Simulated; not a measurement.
# Te4V2, PBE: a self-consistent calculation at fixed positions

Program: an electronic-structure code (development build), plane waves with its own PAW datasets. The cell is a known structure type with other elements put in, then strained and with its atoms displaced. It was generated, and needn't be a real material.

## Input

Lengths are in Å, energies in eV and positions fractional. Keys for the starting density, mixing and convergence are left out.

```yaml
crystal:
  lattice:
    - [4.16806, -0.118209, -0.057352]
    - [-0.118209, 4.285071, -0.048213]
    - [-0.11572, -0.09728, 8.470762]
  atoms:
    - { symbol: Te, position: [0.008122, 0.014868, 0.99935] }
    - { symbol: Te, position: [0.506759, 0.503121, 0.994046] }
    - { symbol: Te, position: [0.493291, 0.028668, 0.633124] }
    - { symbol: Te, position: [0.005388, 0.517319, 0.372723] }
    - { symbol: V, position: [0.499457, 0.997708, 0.269737] }
    - { symbol: V, position: [0.979785, 0.49102, 0.74455] }
kpoints:
  mp_grid: { grid: [4, 4, 2], shift: [0.5, 0.5, 0.5] }
magnetization:
  spin_polarized: false
scf:
  occupations: { method: fermi_dirac }
  lower_state_search: "off"
hamiltonian:
  pseudopotentials: { kind: paw }
  xc: pbe
basis:
  ecutwfc: 420
```

## Result

- Free energy: -33742.3791 eV per cell, -5623.7299 eV per atom (its zero depends on the PAW datasets)
- Energy extrapolated to zero smearing: -33742.1317 eV per cell
- Valence electrons: 90
- k-points at the start of the run: 16
- Spin: not polarised

Electrons near each atom are the smooth valence density's integral over a sphere (radii in Å: Te 1.40, V 1.40). The spheres may overlap, only waves up to 11 Å⁻¹ are summed, and the values aren't ionic charges.

| Atom | Electrons |
|---|---|
| Te 1 | 14.13 |
| Te 2 | 14.14 |
| Te 3 | 14.03 |
| Te 4 | 14.02 |
| V 5 | 11.66 |
| V 6 | 11.73 |

Long-wave Fourier components of the smooth valence density, as the integral over the cell of the density times exp(-iG·r), in electrons:

| h k l | d, Å | Re | Im |
|---|---|---|---|
| 0 0 1 | 8.467 | 7.31 | 1.07 |
| 0 1 0 | 4.279 | -0.17 | -2.16 |
| 0 0 2 | 4.233 | 2.27 | 2.85 |
| 1 0 0 | 4.162 | -0.07 | 0.25 |
| 0 1 -1 | 3.856 | -3.65 | 2.96 |
| 0 1 1 | 3.783 | 2.55 | -3.60 |
| 1 0 -1 | 3.778 | 1.77 | -1.88 |
| 1 0 1 | 3.694 | -0.62 | 2.77 |
| 1 -1 0 | 3.071 | -16.6 | -3.11 |
| 0 1 -2 | 3.046 | 2.35 | 16.6 |
| 1 0 -2 | 3.011 | 0.56 | -16.6 |
| 0 1 2 | 2.974 | -3.21 | -16.6 |
| 1 0 2 | 2.927 | 0.49 | 14.1 |
| 1 1 0 | 2.903 | -15.8 | -1.01 |

This state isn't known to be the ground state.
